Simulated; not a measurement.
# PbCsBr3, PBE: a self-consistent calculation at fixed positions

Program: an electronic-structure code (development build), plane waves with its own PAW datasets. The cell matches entry 1533063 of the Crystallography Open Database, at 0.854 times its volume per atom.

## Input

Lengths are in Å, energies in eV and positions fractional. Keys for the starting density, mixing and convergence are left out.

```yaml
crystal:
  lattice:
    - [5.569485, 0.0, 0.0]
    - [0.0, 5.569485, 0.0]
    - [0.0, 0.0, 5.569485]
  atoms:
    - { symbol: Pb, position: [0.5, 0.5, 0.5] }
    - { symbol: Cs, position: [0.0, 0.0, 0.0] }
    - { symbol: Br, position: [0.0, 0.5, 0.5] }
    - { symbol: Br, position: [0.5, 0.0, 0.5] }
    - { symbol: Br, position: [0.5, 0.5, 0.0] }
kpoints:
  mp_grid: { grid: [3, 3, 3], shift: [0.0, 0.0, 0.0] }
magnetization:
  spin_polarized: false
scf:
  occupations: { method: fermi_dirac }
  lower_state_search: "off"
hamiltonian:
  pseudopotentials: { kind: paw }
  xc: pbe
basis:
  ecutwfc: 420
```

## Result

- Free energy: -25932.7067 eV per cell, -5186.5413 eV per atom (its zero depends on the PAW datasets)
- Energy extrapolated to zero smearing: -25932.7067 eV per cell
- Valence electrons: 44
- k-points at the start of the run: 4
- Spin: not polarised

Electrons near each atom are the smooth valence density's integral over a sphere (radii in Å: Pb 1.40, Cs 1.40, Br 1.40). The spheres may overlap, only waves up to 11 Å⁻¹ are summed, and the values aren't ionic charges.

| Atom | Electrons |
|---|---|
| Pb 1 | 12.04 |
| Cs 2 | 6.67 |
| Br 3 | 6.14 |
| Br 4 | 6.14 |
| Br 5 | 6.14 |

Long-wave Fourier components of the smooth valence density, as its integral over the cell times exp(-iG·r), in electrons:

| h k l | d, Å | Re | Im |
|---|---|---|---|
| 0 0 1 | 5.569 | -10.5 | 0.00 |
| 0 1 0 | 5.569 | -10.5 | 0.00 |
| 1 0 0 | 5.569 | -10.5 | 0.00 |
| 0 1 1 | 3.938 | 9.65 | 0.00 |
| 0 1 -1 | 3.938 | 9.65 | 0.00 |
| 1 0 1 | 3.938 | 9.65 | 0.00 |
| 1 0 -1 | 3.938 | 9.65 | 0.00 |
| 1 1 0 | 3.938 | 9.65 | 0.00 |
| 1 -1 0 | 3.938 | 9.65 | 0.00 |
| 1 1 1 | 3.216 | 5.18 | 0.00 |
| 1 1 -1 | 3.216 | 5.18 | 0.00 |
| 1 -1 1 | 3.216 | 5.18 | 0.00 |
| 1 -1 -1 | 3.216 | 5.18 | 0.00 |
| 0 0 2 | 2.785 | 16.9 | 0.00 |

This state isn't known to be the ground state.
